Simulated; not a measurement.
# Sr6Pt4, r2SCAN: a self-consistent calculation at fixed positions

Program: an electronic-structure code (development build), plane waves with its own PAW datasets. The cell is a known structure type with other elements put in, then strained and with its atoms displaced. It was generated, and needn't be a real material.

## Input

Lengths are in Å, energies in eV and positions fractional. Keys for the starting density, mixing and convergence are left out.

```yaml
crystal:
  lattice:
    - [2.350724, 4.041951, 0.02285]
    - [-2.251465, 3.984643, 0.118303]
    - [-0.285436, 0.243695, 13.36217]
  atoms:
    - { symbol: Sr, position: [0.007387, 0.015048, 0.248368] }
    - { symbol: Sr, position: [0.011058, 0.002204, 0.744956] }
    - { symbol: Pt, position: [0.350342, 0.317546, 0.139866] }
    - { symbol: Pt, position: [0.668804, 0.665192, 0.644868] }
    - { symbol: Pt, position: [0.33787, 0.316182, 0.356714] }
    - { symbol: Pt, position: [0.671535, 0.673329, 0.860403] }
    - { symbol: Sr, position: [0.349406, 0.346154, 0.931487] }
    - { symbol: Sr, position: [0.675249, 0.659226, 0.431392] }
    - { symbol: Sr, position: [0.32984, 0.34051, 0.567098] }
    - { symbol: Sr, position: [0.676728, 0.652995, 0.066985] }
kpoints:
  mp_grid: { grid: [5, 5, 2], shift: [0.0, 0.0, 0.0] }
magnetization:
  spin_polarized: false
scf:
  occupations: { method: fermi_dirac }
  lower_state_search: "off"
hamiltonian:
  pseudopotentials: { kind: paw }
  xc: r2scan
basis:
  ecutwfc: 500
```

## Result

- Free energy: -71482.4336 eV per cell, -7148.2434 eV per atom (its zero depends on the PAW datasets)
- Energy extrapolated to zero smearing: -71482.4035 eV per cell
- Valence electrons: 132
- k-points at the start of the run: 26
- Spin: not polarised

Electrons near each atom are the smooth valence density's integral over a sphere (radii in Å: Sr 1.40, Pt 1.40). The spheres may overlap, only waves up to 11 Å⁻¹ are summed, and the values aren't ionic charges.

| Atom | Electrons |
|---|---|
| Sr 1 | 8.19 |
| Sr 2 | 8.19 |
| Pt 3 | 17.22 |
| Pt 4 | 17.22 |
| Pt 5 | 17.21 |
| Pt 6 | 17.21 |
| Sr 7 | 8.34 |
| Sr 8 | 8.32 |
| Sr 9 | 8.31 |
| Sr 10 | 8.34 |

Long-wave Fourier components of the smooth valence density, as its integral over the cell times exp(-iG·r), in electrons:

| h k l | d, Å | Re | Im |
|---|---|---|---|
| 0 0 1 | 13.347 | 0.55 | 0.09 |
| 0 0 2 | 6.673 | -8.32 | -0.40 |
| 0 0 3 | 4.449 | 1.51 | -0.30 |
| 1 0 0 | 4.034 | -28.1 | 1.18 |
| 1 1 0 | 4.010 | -27.8 | -0.87 |
| 0 1 0 | 3.945 | -25.4 | -1.75 |
| 1 0 -1 | 3.882 | 25.3 | -0.12 |
| 1 1 1 | 3.880 | 26.6 | 1.24 |
| 1 0 1 | 3.842 | -27.9 | 2.07 |
| 0 1 1 | 3.841 | -29.5 | -1.25 |
| 1 1 -1 | 3.803 | -25.0 | 0.42 |
| 0 1 -1 | 3.728 | 28.2 | 1.94 |
| 1 1 2 | 3.494 | -11.8 | 0.00 |
| 1 0 -2 | 3.482 | -12.5 | 0.61 |

This state isn't known to be the ground state.
